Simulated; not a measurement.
# Ce3Ir4In4, r2SCAN: a self-consistent calculation at fixed positions

Program: an electronic-structure code (development build), plane waves with its own PAW datasets. The cell is a known structure type with other elements put in, then strained and with its atoms displaced. It was generated, and needn't be a real material.

## Input

Lengths are in Å, energies in eV and positions fractional. Keys for the starting density, mixing and convergence are left out.

```yaml
crystal:
  lattice:
    - [0.192314, 7.528116, -0.279408]
    - [4.724241, 0.124897, -0.105221]
    - [2.633033, 4.12788, -8.193611]
  atoms:
    - { symbol: Ce, position: [0.983567, 0.005628, 0.99389] }
    - { symbol: Ce, position: [0.370247, 0.865446, 0.262537] }
    - { symbol: Ce, position: [0.637328, 0.127907, 0.745566] }
    - { symbol: Ir, position: [0.6913, 0.47786, 0.005598] }
    - { symbol: Ir, position: [0.312179, 0.479723, 0.020593] }
    - { symbol: Ir, position: [0.183801, 0.204681, 0.587527] }
    - { symbol: Ir, position: [0.790407, 0.825817, 0.434982] }
    - { symbol: In, position: [0.637937, 0.321436, 0.36112] }
    - { symbol: In, position: [0.023497, 0.328593, 0.330937] }
    - { symbol: In, position: [0.351966, 0.634133, 0.669794] }
    - { symbol: In, position: [0.982896, 0.682251, 0.669998] }
kpoints:
  mp_grid: { grid: [3, 4, 3], shift: [0.5, 0.5, 0.0] }
magnetization:
  spin_polarized: false
scf:
  occupations: { method: fermi_dirac, width: 0.01 }
  lower_state_search: standard
hamiltonian:
  pseudopotentials: { kind: paw }
  xc: r2scan
basis:
  ecutwfc: 500
```

## Result

- Free energy: -90013.7245 eV per cell, -8183.0659 eV per atom (its zero depends on the PAW datasets)
- Energy extrapolated to zero smearing: -90013.7209 eV per cell
- Valence electrons: 156
- k-points at the start of the run: 18
- Spin: not polarised

Electrons near each atom are the smooth valence density's integral over a sphere (radii in Å: Ce 1.40, Ir 1.40, In 1.40). The spheres may overlap, only waves up to 11 Å⁻¹ are summed, and the values aren't ionic charges.

| Atom | Electrons |
|---|---|
| Ce 1 | 9.13 |
| Ce 2 | 9.15 |
| Ce 3 | 9.16 |
| Ir 4 | 15.78 |
| Ir 5 | 15.78 |
| Ir 6 | 15.84 |
| Ir 7 | 15.86 |
| In 8 | 11.53 |
| In 9 | 11.63 |
| In 10 | 11.47 |
| In 11 | 11.63 |

Long-wave Fourier components of the smooth valence density, as its integral over the cell times exp(-iG·r), in electrons:

| h k l | d, Å | Re | Im |
|---|---|---|---|
| 0 0 1 | 7.979 | -12.3 | 1.15 |
| 1 0 1 | 6.991 | -3.05 | 2.11 |
| 1 0 0 | 6.608 | 3.92 | 1.33 |
| 0 1 1 | 4.575 | -25.1 | -1.76 |
| 1 0 2 | 4.498 | -27.4 | 5.45 |
| 0 1 0 | 4.473 | -18.9 | -5.83 |
| 1 0 -1 | 4.198 | -21.7 | -3.61 |
| 1 1 1 | 4.086 | 10.5 | -0.79 |
| 0 0 2 | 3.990 | 15.8 | -3.62 |
| 1 -1 0 | 3.907 | 15.2 | 5.11 |
| 1 1 2 | 3.753 | 4.27 | 3.22 |
| 2 0 1 | 3.753 | 0.71 | 5.50 |
| 0 1 2 | 3.604 | -4.31 | 2.61 |
| 1 1 0 | 3.530 | 5.38 | 5.17 |

This state isn't known to be the ground state.
